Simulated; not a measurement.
# I2BH2, PBE: a self-consistent calculation at fixed positions

Program: an electronic-structure code (development build), plane waves with its own PAW datasets. The cell is a known structure type with other elements put in, then strained and with its atoms displaced. It was generated, and needn't be a real material.

## Input

Lengths are in Å, energies in eV and positions fractional. Keys for the starting density, mixing and convergence are left out.

```yaml
crystal:
  lattice:
    - [-3.696445, 0.034457, 2.40511]
    - [3.698064, -0.056237, 2.407612]
    - [-0.079574, 6.547396, 2.376521]
  atoms:
    - { symbol: I, position: [0.067479, 0.093069, 0.290634] }
    - { symbol: I, position: [0.375437, 0.373541, 0.734632] }
    - { symbol: B, position: [0.002825, 0.988701, 0.999072] }
    - { symbol: H, position: [0.750122, 0.979725, 0.994865] }
    - { symbol: H, position: [0.978425, 0.762331, 0.983141] }
kpoints:
  mp_grid: { grid: [5, 5, 3], shift: [0.5, 0.5, 0.5] }
magnetization:
  spin_polarized: false
scf:
  occupations: { method: fermi_dirac }
  lower_state_search: "off"
hamiltonian:
  pseudopotentials: { kind: paw }
  xc: pbe
basis:
  ecutwfc: 420
```

## Result

- Free energy: -15211.6753 eV per cell, -3042.3351 eV per atom (its zero depends on the PAW datasets)
- Energy extrapolated to zero smearing: -15211.5832 eV per cell
- Valence electrons: 39
- k-points at the start of the run: 38
- Spin: not polarised

Electrons near each atom are the smooth valence density's integral over a sphere (radii in Å: I 1.40, B 1.15, H 0.66). The spheres may overlap, only waves up to 11 Å⁻¹ are summed, and the values aren't ionic charges.

| Atom | Electrons |
|---|---|
| I 1 | 15.05 |
| I 2 | 15.10 |
| B 3 | 3.68 |
| H 4 | 0.84 |
| H 5 | 0.97 |

Long-wave Fourier components of the smooth valence density, as its integral over the cell times exp(-iG·r), in electrons:

| h k l | d, Å | Re | Im |
|---|---|---|---|
| 0 0 1 | 6.557 | -0.81 | 0.55 |
| 0 1 0 | 3.879 | 4.34 | -14.2 |
| 1 0 1 | 3.861 | 4.39 | -16.1 |
| 1 0 0 | 3.848 | 5.13 | -12.6 |
| 0 1 1 | 3.833 | 3.02 | -14.4 |
| 1 -1 0 | 3.696 | 25.4 | 1.57 |
| 0 0 2 | 3.278 | -17.1 | 3.46 |
| 1 -1 1 | 3.254 | 0.00 | -0.09 |
| 1 -1 -1 | 3.187 | -3.66 | -1.02 |
| 0 1 -1 | 2.996 | -0.99 | 18.1 |
| 1 0 2 | 2.972 | 1.69 | 17.3 |
| 1 0 -1 | 2.955 | -2.50 | 18.2 |
| 0 1 2 | 2.934 | 2.87 | 18.1 |
| 1 -1 2 | 2.483 | -14.9 | 1.33 |

This state isn't known to be the ground state.
